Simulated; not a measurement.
# Ga10Mn4, PBE: a self-consistent calculation at fixed positions

Program: an electronic-structure code (development build), plane waves with its own PAW datasets. The cell is a slab in vacuum. It was generated, and needn't be a real material.

## Input

Lengths are in Å, energies in eV and positions fractional. Keys for the starting density, mixing and convergence are left out.

```yaml
crystal:
  lattice:
    - [2.672892, 0.0, 0.0]
    - [-0.005488, -8.726096, 0.0]
    - [0.0, 0.0, 21.089216]
  atoms:
    - { symbol: Ga, position: [0.973714, 0.993598, 0.157908] }
    - { symbol: Ga, position: [0.007513, 0.502554, 0.369038] }
    - { symbol: Ga, position: [0.047597, 0.05347, 0.021179] }
    - { symbol: Ga, position: [0.979404, 0.200585, 0.344407] }
    - { symbol: Ga, position: [0.981633, 0.92965, 0.279599] }
    - { symbol: Ga, position: [0.008021, 0.793847, 0.388855] }
    - { symbol: Ga, position: [0.989055, 0.426531, 0.240962] }
    - { symbol: Ga, position: [0.983246, 0.298373, 0.131291] }
    - { symbol: Ga, position: [0.041244, 0.547185, 0.074801] }
    - { symbol: Ga, position: [0.966073, 0.69959, 0.181802] }
    - { symbol: Mn, position: [0.460862, 0.186047, 0.225502] }
    - { symbol: Mn, position: [0.434451, 0.668934, 0.292844] }
    - { symbol: Mn, position: [0.494735, 0.818676, 0.086116] }
    - { symbol: Mn, position: [0.480128, 0.316301, 0.024499] }
kpoints:
  mp_grid: { grid: [7, 2, 1], shift: [0.5, 0.5, 0.0] }
magnetization:
  spin_polarized: false
scf:
  occupations: { method: fermi_dirac }
  lower_state_search: "off"
hamiltonian:
  pseudopotentials: { kind: paw }
  xc: pbe
basis:
  ecutwfc: 420
```

## Result

- Free energy: -53421.5454 eV per cell, -3815.8247 eV per atom (its zero depends on the PAW datasets)
- Energy extrapolated to zero smearing: -53421.2629 eV per cell
- Valence electrons: 190
- k-points at the start of the run: 7
- Spin: not polarised

Electrons near each atom are the smooth valence density's integral over a sphere (radii in Å: Ga 1.40, Mn 1.40). The spheres may overlap, only waves up to 11 Å⁻¹ are summed, and the values aren't ionic charges.

| Atom | Electrons |
|---|---|
| Ga 1 | 12.36 |
| Ga 2 | 12.13 |
| Ga 3 | 11.94 |
| Ga 4 | 11.91 |
| Ga 5 | 12.19 |
| Ga 6 | 12.02 |
| Ga 7 | 12.27 |
| Ga 8 | 12.34 |
| Ga 9 | 12.17 |
| Ga 10 | 12.25 |
| Mn 11 | 14.71 |
| Mn 12 | 14.73 |
| Mn 13 | 14.50 |
| Mn 14 | 14.40 |

Long-wave Fourier components of the smooth valence density, as its integral over the cell times exp(-iG·r), in electrons:

| h k l | d, Å | Re | Im |
|---|---|---|---|
| 0 0 1 | 21.089 | 43.7 | -132 |
| 0 0 2 | 10.545 | -28.0 | -21.4 |
| 0 1 0 | 8.726 | -1.64 | -0.66 |
| 0 1 1 | 8.063 | 11.6 | -12.1 |
| 0 1 -1 | 8.063 | 1.80 | -17.0 |
| 0 0 3 | 7.030 | 27.1 | -18.8 |
| 0 1 2 | 6.723 | -6.02 | -13.0 |
| 0 1 -2 | 6.723 | 7.51 | 0.94 |
| 0 1 3 | 5.474 | 4.00 | 0.78 |
| 0 1 -3 | 5.474 | -15.7 | -9.60 |
| 0 0 4 | 5.272 | -4.36 | -28.6 |
| 0 1 4 | 4.513 | 10.7 | -12.3 |
| 0 1 -4 | 4.513 | 0.56 | -26.7 |
| 0 2 0 | 4.363 | -15.1 | 2.91 |

This state isn't known to be the ground state.
